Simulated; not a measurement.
# Bi2F6Al2, a composed functional: a self-consistent calculation at fixed positions

Program: an electronic-structure code (development build), plane waves with its own PAW datasets. The cell is a known structure type with other elements put in, at an estimated volume. It was generated, and needn't be a real material.

## Input

Lengths are in Å, energies in eV and positions fractional. Keys for the starting density, mixing and convergence are left out.

```yaml
crystal:
  lattice:
    - [2.788865, 4.830451, 0.0]
    - [-2.788865, 4.830451, 0.0]
    - [0.0, -3.2203, 4.63244]
  atoms:
    - { symbol: Bi, position: [0.0, 0.0, 0.0] }
    - { symbol: Bi, position: [0.5, 0.5, 0.5] }
    - { symbol: F, position: [0.4907, 0.4354, 0.8743] }
    - { symbol: F, position: [0.9482, 0.4907, 0.8743] }
    - { symbol: F, position: [0.4354, 0.9482, 0.8743] }
    - { symbol: F, position: [0.4482, 0.9354, 0.3743] }
    - { symbol: F, position: [0.9354, 0.9907, 0.3743] }
    - { symbol: F, position: [0.9907, 0.4482, 0.3743] }
    - { symbol: Al, position: [0.2222, 0.2222, 0.6666] }
    - { symbol: Al, position: [0.7222, 0.7222, 0.1666] }
kpoints:
  mp_grid: { grid: [4, 4, 4], shift: [0.0, 0.0, 0.0] }
magnetization:
  spin_polarized: false
scf:
  occupations: { method: fermi_dirac }
  lower_state_search: "off"
hamiltonian:
  pseudopotentials: { kind: paw }
  xc: { exchange: r2scan, correlation: pbe }
basis:
  ecutwfc: 500
```

## Result

- Free energy: -30754.4223 eV per cell, -3075.4422 eV per atom (its zero depends on the PAW datasets)
- Energy extrapolated to zero smearing: -30754.3783 eV per cell
- Valence electrons: 78
- k-points at the start of the run: 13
- Spin: not polarised

Electrons near each atom are the smooth valence density's integral over a sphere (radii in Å: Bi 1.40, F 0.96, Al 1.40). The spheres may overlap, only waves up to 11 Å⁻¹ are summed, and the values aren't ionic charges.

| Atom | Electrons |
|---|---|
| Bi 1 | 12.89 |
| Bi 2 | 12.89 |
| F 3 | 6.82 |
| F 4 | 6.82 |
| F 5 | 6.82 |
| F 6 | 6.82 |
| F 7 | 6.82 |
| F 8 | 6.82 |
| Al 9 | 2.66 |
| Al 10 | 2.66 |

Long-wave Fourier components of the smooth valence density, as its integral over the cell times exp(-iG·r), in electrons:

| h k l | d, Å | Re | Im |
|---|---|---|---|
| 0 1 -1 | 3.966 | 9.11 | 7.64 |
| 1 0 -1 | 3.966 | 9.11 | 7.64 |
| 1 1 0 | 3.966 | 9.11 | -7.64 |
| 0 1 1 | 2.821 | 8.92 | -7.91 |
| 1 0 1 | 2.821 | 8.92 | -7.91 |
| 1 1 -2 | 2.821 | 8.92 | 7.91 |
| 2 1 -1 | 2.789 | 4.19 | 0.00 |
| 1 2 -1 | 2.789 | 4.19 | 0.00 |
| 1 -1 0 | 2.789 | 4.19 | 0.00 |
| 1 -1 1 | 2.389 | 4.56 | -4.51 |
| 1 -1 -1 | 2.389 | -4.56 | -4.51 |
| 2 1 0 | 2.389 | -4.56 | 4.51 |
| 2 1 -2 | 2.389 | 4.56 | 4.51 |
| 1 2 0 | 2.389 | 4.56 | -4.51 |

This state isn't known to be the ground state.
